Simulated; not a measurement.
# As2Eu2Au2, PBE: a self-consistent calculation at fixed positions

Program: an electronic-structure code (development build), plane waves with its own PAW datasets. The cell is a known structure type with other elements put in, then strained and with its atoms displaced. It was generated, and needn't be a real material.

## Input

Lengths are in Å, energies in eV and positions fractional. Keys for the starting density, mixing and convergence are left out.

```yaml
crystal:
  lattice:
    - [4.327043, -0.004249, -0.004333]
    - [-2.167201, 3.762164, -0.0039]
    - [-0.008296, -0.013412, 8.312048]
  atoms:
    - { symbol: As, position: [0.292087, 0.712673, 0.252181] }
    - { symbol: As, position: [0.705361, 0.301282, 0.712772] }
    - { symbol: Eu, position: [0.010133, 0.003196, 0.012516] }
    - { symbol: Eu, position: [0.970469, 0.934602, 0.530337] }
    - { symbol: Au, position: [0.324646, 0.632186, 0.742261] }
    - { symbol: Au, position: [0.669292, 0.36599, 0.243212] }
kpoints:
  mp_grid: { grid: [5, 5, 2], shift: [0.5, 0.0, 0.5] }
magnetization:
  spin_polarized: false
scf:
  occupations: { method: fermi_dirac }
  lower_state_search: "off"
hamiltonian:
  pseudopotentials: { kind: paw }
  xc: pbe
basis:
  ecutwfc: 420
```

## Result

- Free energy: -53534.9472 eV per cell, -8922.4912 eV per atom (its zero depends on the PAW datasets)
- Energy extrapolated to zero smearing: -53534.0813 eV per cell
- Valence electrons: 102
- k-points at the start of the run: 25
- Spin: not polarised

Electrons near each atom are the smooth valence density's integral over a sphere (radii in Å: As 1.40, Eu 1.40, Au 1.40). The spheres may overlap, only waves up to 11 Å⁻¹ are summed, and the values aren't ionic charges.

| Atom | Electrons |
|---|---|
| As 1 | 14.36 |
| As 2 | 14.43 |
| Eu 3 | 14.73 |
| Eu 4 | 14.84 |
| Au 5 | 18.11 |
| Au 6 | 18.09 |

Long-wave Fourier components of the smooth valence density, as the integral over the cell of the density times exp(-iG·r), in electrons:

| h k l | d, Å | Re | Im |
|---|---|---|---|
| 0 0 1 | 8.312 | -3.36 | 1.32 |
| 0 0 2 | 4.156 | -28.3 | -14.3 |
| 0 1 0 | 3.760 | -2.90 | 4.56 |
| 1 -1 0 | 3.754 | -6.38 | -4.22 |
| 1 0 0 | 3.747 | 3.54 | 1.09 |
| 0 1 -1 | 3.430 | 1.33 | -3.16 |
| 0 1 1 | 3.422 | 2.54 | -2.96 |
| 1 -1 -1 | 3.421 | 15.5 | 0.47 |
| 1 -1 1 | 3.421 | -10.1 | 3.81 |
| 1 0 -1 | 3.421 | -0.67 | -5.41 |
| 1 0 1 | 3.412 | 2.79 | -2.36 |
| 0 1 -2 | 2.793 | 39.0 | 3.91 |
| 1 0 -2 | 2.788 | 27.2 | 4.83 |
| 1 -1 -2 | 2.786 | 43.0 | -1.19 |

This state isn't known to be the ground state. Spin polarisation was switched off, and a magnetic state may lie much lower.
